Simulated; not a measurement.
# O6Pb2TeMg, r2SCAN with spin-orbit coupling: a self-consistent calculation at fixed positions

Program: an electronic-structure code (development build), plane waves with its own PAW datasets. The cell is strained, with displaced atoms. It was generated, and needn't be a real material.

## Input

Lengths are in Å, energies in eV and positions fractional. Keys for the starting density, mixing and convergence are left out.

```yaml
crystal:
  lattice:
    - [0.023081, 4.019206, 3.998632]
    - [4.000248, 0.022587, 3.999126]
    - [3.989818, 4.00927, 0.033018]
  atoms:
    - { symbol: O, position: [0.739723, 0.26595, 0.254892] }
    - { symbol: O, position: [0.271849, 0.730452, 0.258113] }
    - { symbol: O, position: [0.275779, 0.727119, 0.736451] }
    - { symbol: O, position: [0.739378, 0.248941, 0.728694] }
    - { symbol: O, position: [0.266235, 0.249989, 0.742661] }
    - { symbol: O, position: [0.748844, 0.732511, 0.262526] }
    - { symbol: Pb, position: [0.250262, 0.266931, 0.242945] }
    - { symbol: Pb, position: [0.745878, 0.77324, 0.749074] }
    - { symbol: Te, position: [0.490315, 0.502901, 0.512138] }
    - { symbol: Mg, position: [0.997755, 0.98854, 0.990109] }
kpoints:
  mp_grid: { grid: [4, 4, 4], shift: [0.5, 0.5, 0.5] }
magnetization:
  noncollinear: true
  spin_orbit: true
scf:
  occupations: { method: fermi_dirac }
hamiltonian:
  pseudopotentials: { kind: paw_fr }
  xc: r2scan
basis:
  ecutwfc: 500
```

## Result

- Free energy: -36095.4002 eV per cell, -3609.5400 eV per atom (its zero depends on the PAW datasets)
- Energy extrapolated to zero smearing: -36095.4002 eV per cell
- Valence electrons: 90
- k-points at the start of the run: 32
- Spin: spinor wavefunctions, with every site's spin moment under 0.01 μB

Electrons near each atom are the smooth valence density's integral over a sphere (radii in Å: O 0.95, Pb 1.40, Te 1.40, Mg 1.40). The spheres may overlap, only waves up to 11 Å⁻¹ are summed, and the values aren't ionic charges.

| Atom | Electrons |
|---|---|
| O 1 | 5.74 |
| O 2 | 5.78 |
| O 3 | 5.89 |
| O 4 | 5.82 |
| O 5 | 5.78 |
| O 6 | 5.77 |
| Pb 7 | 11.77 |
| Pb 8 | 11.78 |
| Te 9 | 15.74 |
| Mg 10 | 9.49 |

Long-wave Fourier components of the smooth valence density, as the integral over the cell of the density times exp(-iG·r), in electrons:

| h k l | d, Å | Re | Im |
|---|---|---|---|
| 1 1 1 | 4.637 | -7.06 | 1.50 |
| 0 1 0 | 4.602 | -5.90 | 0.61 |
| 1 0 0 | 4.601 | -6.91 | -0.41 |
| 0 0 1 | 4.586 | -5.62 | 1.31 |
| 1 0 1 | 4.003 | 10.7 | -1.20 |
| 0 1 1 | 3.983 | 10.6 | 2.86 |
| 1 1 0 | 3.982 | 10.7 | 3.22 |
| 2 1 1 | 2.835 | 21.0 | 0.06 |
| 1 2 1 | 2.828 | 20.4 | -1.29 |
| 1 1 2 | 2.828 | 20.9 | -1.79 |
| 1 -1 0 | 2.819 | 20.9 | 2.74 |
| 0 1 -1 | 2.812 | 20.7 | -2.36 |
| 1 0 -1 | 2.804 | 20.7 | 0.93 |
| 2 1 2 | 2.421 | 1.20 | 2.06 |

This state isn't known to be the ground state.
